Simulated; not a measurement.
# Zr2Br, a composed functional: a self-consistent calculation at fixed positions

Program: an electronic-structure code (development build), plane waves with its own PAW datasets. The cell is a crystal's, with a point defect. It was generated, and needn't be a real material.

## Input

Lengths are in Å, energies in eV and positions fractional. Keys for the starting density, mixing and convergence are left out.

```yaml
crystal:
  lattice:
    - [3.387469, 0.001103, 0.008883]
    - [-1.692779, 2.917062, 0.003319]
    - [-1.66969, 0.995922, 8.970926]
  atoms:
    - { symbol: Zr, position: [0.233174, 0.758237, 0.662925] }
    - { symbol: Zr, position: [0.70967, 0.115255, 0.36271] }
    - { symbol: Br, position: [0.519134, 0.650386, 0.173951] }
kpoints:
  mp_grid: { grid: [6, 6, 2], shift: [0.5, 0.5, 0.5] }
magnetization:
  spin_polarized: false
scf:
  occupations: { method: fermi_dirac, width: 0.0295 }
  lower_state_search: "off"
hamiltonian:
  pseudopotentials: { kind: paw }
  xc:
    exchange: { pbe: { weight: 1.0, kappa: 0.595, mu: 0.1849 } }
    correlation: lda
basis:
  ecutwfc: 420
```

## Result

- Free energy: -11206.9930 eV per cell, -3735.6643 eV per atom (its zero depends on the PAW datasets)
- Energy extrapolated to zero smearing: -11206.9870 eV per cell
- Valence electrons: 31
- k-points at the start of the run: 36
- Spin: not polarised

Electrons near each atom are the smooth valence density's integral over a sphere (radii in Å: Zr 1.40, Br 1.40). The spheres may overlap, only waves up to 11 Å⁻¹ are summed, and the values aren't ionic charges.

| Atom | Electrons |
|---|---|
| Zr 1 | 9.88 |
| Zr 2 | 10.26 |
| Br 3 | 6.44 |

Long-wave Fourier components of the smooth valence density, as its integral over the cell times exp(-iG·r), in electrons:

| h k l | d, Å | Re | Im |
|---|---|---|---|
| 0 0 1 | 8.973 | -9.94 | -4.58 |
| 0 0 2 | 4.486 | -7.66 | -2.99 |
| 0 0 3 | 2.991 | 8.11 | -2.24 |
| 1 0 0 | 2.915 | -3.53 | 0.32 |
| 1 -1 -1 | 2.911 | 1.88 | 2.05 |
| 0 1 0 | 2.899 | 3.02 | 4.05 |
| 1 -1 0 | 2.863 | -8.29 | 4.12 |
| 1 0 -1 | 2.859 | -9.70 | -4.38 |
| 0 1 1 | 2.854 | -9.15 | -1.14 |
| 1 0 1 | 2.694 | 7.88 | 3.11 |
| 1 -1 -2 | 2.684 | 4.14 | -0.08 |
| 0 1 -1 | 2.672 | 1.94 | 1.85 |
| 1 -1 1 | 2.575 | 9.82 | -2.86 |
| 0 1 2 | 2.571 | 8.81 | 1.71 |

This state isn't known to be the ground state.
